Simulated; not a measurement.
# Tl2Ga2Se4, Hartree-Fock: a self-consistent calculation at fixed positions

Program: an electronic-structure code (development build), plane waves with its own PAW datasets. The cell is a crystal's, with a point defect. It was generated, and needn't be a real material.

## Input

Lengths are in Å, energies in eV and positions fractional. Keys for the starting density, mixing and convergence are left out.

```yaml
crystal:
  lattice:
    - [0.03011, -0.054665, 6.47424]
    - [4.167481, -4.046699, 3.290314]
    - [4.087151, 3.996479, -3.252527]
  atoms:
    - { symbol: Tl, position: [0.243603, 0.010334, 0.009399] }
    - { symbol: Ga, position: [0.763724, 0.025301, 0.006282] }
    - { symbol: Ga, position: [0.745182, 0.503603, 0.513567] }
    - { symbol: Tl, position: [0.270943, 0.486717, 0.516693] }
    - { symbol: Se, position: [0.665283, 0.497787, 0.820255] }
    - { symbol: Se, position: [0.176204, 0.174906, 0.51785] }
    - { symbol: Se, position: [0.354317, 0.504027, 0.176556] }
    - { symbol: Se, position: [0.852982, 0.804649, 0.491673] }
kpoints:
  mp_grid: { grid: [2, 2, 2], shift: [0, 0, 0] }
magnetization:
  spin_polarized: false
scf:
  occupations: { method: fermi_dirac }
hamiltonian:
  pseudopotentials: { kind: paw }
  xc: hf
basis:
  ecutwfc: 420
```

## Result

The hybrid ran on the mesh above. Its free energy and density were then corrected to a 4×3×3 mesh, by adding the change that a PBE run showed between the two meshes.

- Free energy: -51832.5625 eV per cell, -6479.0703 eV per atom (its zero depends on the PAW datasets)
- Valence electrons: 116
- k-points at the start of the run: 8
- Spin: not polarised

Electrons near each atom are the smooth valence density's integral over a sphere (radii in Å: Tl 1.40, Ga 1.40, Se 1.40). The spheres may overlap, only waves up to 11 Å⁻¹ are summed, and the values aren't ionic charges.

| Atom | Electrons |
|---|---|
| Tl 1 | 11.10 |
| Ga 2 | 11.36 |
| Ga 3 | 12.05 |
| Tl 4 | 11.62 |
| Se 5 | 15.31 |
| Se 6 | 15.18 |
| Se 7 | 15.15 |
| Se 8 | 15.21 |

Long-wave Fourier components of the smooth valence density, as the integral over the cell of the density times exp(-iG·r), in electrons:

| h k l | d, Å | Re | Im |
|---|---|---|---|
| 0 1 0 | 5.775 | -17.4 | -2.19 |
| 0 0 1 | 5.705 | -16.0 | 1.94 |
| 1 1 0 | 5.116 | 3.08 | -1.02 |
| 1 0 -1 | 5.071 | 0.44 | 0.03 |
| 1 1 -1 | 5.071 | 2.67 | 2.78 |
| 1 0 0 | 4.988 | -1.19 | 1.66 |
| 0 1 1 | 4.127 | 19.2 | -4.71 |
| 0 1 -1 | 3.994 | 14.2 | 0.04 |
| 2 1 -1 | 3.237 | 12.7 | -3.71 |
| 1 2 0 | 3.224 | -32.5 | 3.25 |
| 1 -1 -1 | 3.181 | -35.6 | 7.43 |
| 1 2 -1 | 3.181 | 35.8 | -0.04 |
| 1 1 1 | 3.179 | 38.4 | 1.47 |
| 1 0 -2 | 3.178 | 37.5 | 1.47 |

This state isn't known to be the ground state.
